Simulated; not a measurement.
# Sr4Cd8Sb8, r2SCAN: a self-consistent calculation at fixed positions

Program: an electronic-structure code (development build), plane waves with its own PAW datasets. The cell is a crystal's, with a point defect. It was generated, and needn't be a real material.

## Input

Lengths are in Å, energies in eV and positions fractional. Keys for the starting density, mixing and convergence are left out.

```yaml
crystal:
  lattice:
    - [7.024882, 4.000222, 0.095923]
    - [-4.493878, 7.672432, -0.265157]
    - [0.189779, -0.144722, 7.843074]
  atoms:
    - { symbol: Sr, position: [0.00806, 0.995701, 0.988394] }
    - { symbol: Sr, position: [0.002701, 0.485046, 0.000517] }
    - { symbol: Sr, position: [0.494859, 0.766055, 0.033843] }
    - { symbol: Sr, position: [0.482695, 0.253465, 0.015495] }
    - { symbol: Cd, position: [0.181626, 0.278735, 0.653141] }
    - { symbol: Cd, position: [0.171078, 0.742194, 0.617159] }
    - { symbol: Cd, position: [0.681044, 0.994094, 0.624437] }
    - { symbol: Cd, position: [0.634313, 0.482808, 0.621503] }
    - { symbol: Cd, position: [0.333691, 0.510004, 0.375967] }
    - { symbol: Cd, position: [0.357929, 0.994061, 0.370001] }
    - { symbol: Cd, position: [0.838666, 0.250213, 0.345856] }
    - { symbol: Sb, position: [0.846592, 0.745472, 0.369614] }
    - { symbol: Sb, position: [0.164419, 0.248552, 0.264898] }
    - { symbol: Sb, position: [0.145529, 0.755697, 0.248669] }
    - { symbol: Sb, position: [0.635358, 0.982571, 0.24649] }
    - { symbol: Sb, position: [0.660492, 0.510328, 0.268757] }
    - { symbol: Sb, position: [0.35036, 0.519022, 0.769897] }
    - { symbol: Sb, position: [0.324573, 0.996574, 0.756587] }
    - { symbol: Cd, position: [0.819482, 0.261231, 0.750883] }
    - { symbol: Sb, position: [0.830891, 0.75286, 0.77092] }
kpoints:
  mp_grid: { grid: [3, 2, 3], shift: [0.0, 0.0, 0.0] }
magnetization:
  spin_polarized: false
scf:
  occupations: { method: fermi_dirac }
  lower_state_search: "off"
hamiltonian:
  pseudopotentials: { kind: paw }
  xc: r2scan
basis:
  ecutwfc: 500
```

## Result

- Free energy: -132363.6375 eV per cell, -6618.1819 eV per atom (its zero depends on the PAW datasets)
- Energy extrapolated to zero smearing: -132363.5236 eV per cell
- Valence electrons: 320
- k-points at the start of the run: 10
- Spin: not polarised

Electrons near each atom are the smooth valence density's integral over a sphere (radii in Å: Sr 1.40, Cd 1.40, Sb 1.40). The spheres may overlap, only waves up to 11 Å⁻¹ are summed, and the values aren't ionic charges.

| Atom | Electrons |
|---|---|
| Sr 1 | 8.07 |
| Sr 2 | 8.05 |
| Sr 3 | 8.16 |
| Sr 4 | 8.04 |
| Cd 5 | 18.77 |
| Cd 6 | 18.79 |
| Cd 7 | 18.74 |
| Cd 8 | 18.87 |
| Cd 9 | 18.78 |
| Cd 10 | 18.90 |
| Cd 11 | 18.74 |
| Sb 12 | 13.24 |
| Sb 13 | 13.28 |
| Sb 14 | 13.38 |
| Sb 15 | 13.45 |
| Sb 16 | 13.35 |
| Sb 17 | 13.37 |
| Sb 18 | 13.26 |
| Cd 19 | 18.84 |
| Sb 20 | 13.21 |

Long-wave Fourier components of the smooth valence density, as its integral over the cell times exp(-iG·r), in electrons:

| h k l | d, Å | Re | Im |
|---|---|---|---|
| 0 1 0 | 8.880 | -4.25 | -5.51 |
| 1 0 0 | 8.082 | -7.64 | -3.01 |
| 0 0 1 | 7.831 | -61.3 | 5.03 |
| 0 1 -1 | 6.049 | -0.91 | 4.43 |
| 1 -1 0 | 6.011 | -10.4 | 7.71 |
| 1 1 0 | 5.944 | 9.34 | -0.31 |
| 0 1 1 | 5.713 | 10.2 | -3.78 |
| 1 0 1 | 5.690 | 2.88 | 6.50 |
| 1 0 -1 | 5.560 | 11.0 | -1.37 |
| 1 -1 1 | 4.903 | 2.70 | 2.78 |
| 1 1 -1 | 4.785 | -1.62 | -11.4 |
| 1 1 1 | 4.686 | -13.1 | 3.68 |
| 1 -1 -1 | 4.644 | 6.27 | -7.56 |
| 0 2 0 | 4.440 | 0.06 | 12.8 |

This state isn't known to be the ground state.
